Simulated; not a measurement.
# Ce3Pd3Mg3, a composed functional: a self-consistent calculation at fixed positions

Program: an electronic-structure code (development build), plane waves with its own PAW datasets. The cell matches entry 1534570 of the Crystallography Open Database, at 1.015 times its volume per atom.

## Input

Lengths are in Å, energies in eV and positions fractional. Keys for the starting density, mixing and convergence are left out.

```yaml
crystal:
  lattice:
    - [7.7105389, 0.0, 0.0]
    - [-3.85526945, 6.67751963, 0.0]
    - [0.0, 0.0, 4.12377668]
  atoms:
    - { symbol: Ce, position: [0.58362, 0.0, 0.5] }
    - { symbol: Ce, position: [0.41638, 0.41638, 0.5] }
    - { symbol: Ce, position: [0.0, 0.58362, 0.5] }
    - { symbol: Pd, position: [0.0, 0.0, 0.5] }
    - { symbol: Mg, position: [0.2375, 0.0, 0.0] }
    - { symbol: Mg, position: [0.7625, 0.7625, 0.0] }
    - { symbol: Mg, position: [0.0, 0.2375, 0.0] }
    - { symbol: Pd, position: [0.3333, 0.6667, 0.0] }
    - { symbol: Pd, position: [0.6667, 0.3333, 0.0] }
kpoints:
  mp_grid: { grid: [3, 3, 5], shift: [0.0, 0.0, 0.5] }
magnetization:
  spin_polarized: false
scf:
  occupations: { method: fermi_dirac }
  lower_state_search: "off"
hamiltonian:
  pseudopotentials: { kind: paw }
  xc: { exchange: { slater: 0.59, rpw86: 0.41 }, correlation: lda }
basis:
  ecutwfc: 420
```

## Result

- Free energy: -46138.8068 eV per cell, -5126.5341 eV per atom (its zero depends on the PAW datasets)
- Energy extrapolated to zero smearing: -46138.4021 eV per cell
- Valence electrons: 120
- k-points at the start of the run: 12
- Spin: not polarised

Electrons near each atom are the smooth valence density's integral over a sphere (radii in Å: Ce 1.40, Pd 1.40, Mg 1.40). The spheres may overlap, only waves up to 11 Å⁻¹ are summed, and the values aren't ionic charges.

| Atom | Electrons |
|---|---|
| Ce 1 | 9.31 |
| Ce 2 | 9.31 |
| Ce 3 | 9.31 |
| Pd 4 | 17.34 |
| Mg 5 | 9.05 |
| Mg 6 | 9.05 |
| Mg 7 | 9.05 |
| Pd 8 | 17.30 |
| Pd 9 | 17.30 |

Long-wave Fourier components of the smooth valence density, as its integral over the cell times exp(-iG·r), in electrons:

| h k l | d, Å | Re | Im |
|---|---|---|---|
| 1 -1 0 | 6.678 | 3.53 | 0.00 |
| 0 1 0 | 6.678 | 3.54 | 0.00 |
| 1 0 0 | 6.678 | 3.54 | 0.00 |
| 0 0 1 | 4.124 | 17.6 | 0.00 |
| 1 -2 0 | 3.855 | 26.8 | -2.43 |
| 2 -1 0 | 3.855 | 26.8 | 2.43 |
| 1 1 0 | 3.855 | 26.8 | -2.43 |
| 1 -1 1 | 3.509 | -13.2 | 0.00 |
| 1 -1 -1 | 3.509 | -13.2 | 0.00 |
| 0 1 1 | 3.509 | -13.1 | 0.00 |
| 0 1 -1 | 3.509 | -13.1 | 0.00 |
| 1 0 1 | 3.509 | -13.1 | 0.00 |
| 1 0 -1 | 3.509 | -13.1 | 0.00 |
| 2 -2 0 | 3.339 | 3.53 | 0.00 |

This state isn't known to be the ground state.
